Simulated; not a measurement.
# O4K2Sn, PBE: a self-consistent calculation at fixed positions

Program: an electronic-structure code (development build), plane waves with its own PAW datasets. The cell is a known structure type with other elements put in, at an estimated volume. It was generated, and needn't be a real material.

## Input

Lengths are in Å, energies in eV and positions fractional. Keys for the starting density, mixing and convergence are left out.

```yaml
crystal:
  lattice:
    - [0.0, 4.300536, 0.0]
    - [4.300536, 0.0, 0.0]
    - [2.150268, 2.150268, -6.657022]
  atoms:
    - { symbol: O, position: [0.0, 0.5, 0.0] }
    - { symbol: O, position: [0.5, 0.0, 0.0] }
    - { symbol: K, position: [0.355, 0.355, 0.29] }
    - { symbol: K, position: [0.645, 0.645, 0.71] }
    - { symbol: Sn, position: [0.0, 0.0, 0.0] }
    - { symbol: O, position: [0.155, 0.155, 0.69] }
    - { symbol: O, position: [0.845, 0.845, 0.31] }
kpoints:
  mp_grid: { grid: [5, 5, 3], shift: [0.0, 0.0, 0.5] }
magnetization:
  spin_polarized: false
scf:
  occupations: { method: fermi_dirac }
  lower_state_search: "off"
hamiltonian:
  pseudopotentials: { kind: paw }
  xc: pbe
total_charge: -1
basis:
  ecutwfc: 420
```

## Result

- Free energy: -11363.3066 eV per cell, -1623.3295 eV per atom (its zero depends on the PAW datasets)
- Energy extrapolated to zero smearing: -11363.2104 eV per cell
- Valence electrons: 57
- k-points at the start of the run: 24
- Spin: not polarised

Electrons near each atom are the smooth valence density's integral over a sphere (radii in Å: O 0.95, K 1.40, Sn 1.40). The spheres may overlap, only waves up to 11 Å⁻¹ are summed, and the values aren't ionic charges.

| Atom | Electrons |
|---|---|
| O 1 | 5.63 |
| O 2 | 5.63 |
| K 3 | 7.89 |
| K 4 | 7.89 |
| Sn 5 | 12.55 |
| O 6 | 5.56 |
| O 7 | 5.56 |

Long-wave Fourier components of the smooth valence density, as its integral over the cell times exp(-iG·r), in electrons:

| h k l | d, Å | Re | Im |
|---|---|---|---|
| 0 0 1 | 6.657 | 15.6 | 0.00 |
| 0 1 0 | 4.092 | 8.08 | 0.00 |
| 0 1 1 | 4.092 | 8.08 | 0.00 |
| 1 0 0 | 4.092 | 8.08 | 0.00 |
| 1 0 1 | 4.092 | 8.08 | 0.00 |
| 0 0 2 | 3.329 | 1.54 | 0.00 |
| 0 1 2 | 3.088 | 8.68 | 0.00 |
| 0 1 -1 | 3.088 | 8.68 | 0.00 |
| 1 0 2 | 3.088 | 8.68 | 0.00 |
| 1 0 -1 | 3.088 | 8.68 | 0.00 |
| 1 1 1 | 3.041 | 18.4 | 0.00 |
| 1 -1 0 | 3.041 | 18.4 | 0.00 |
| 1 1 0 | 2.766 | -6.53 | 0.00 |
| 1 1 2 | 2.766 | -6.53 | 0.00 |

This state isn't known to be the ground state.
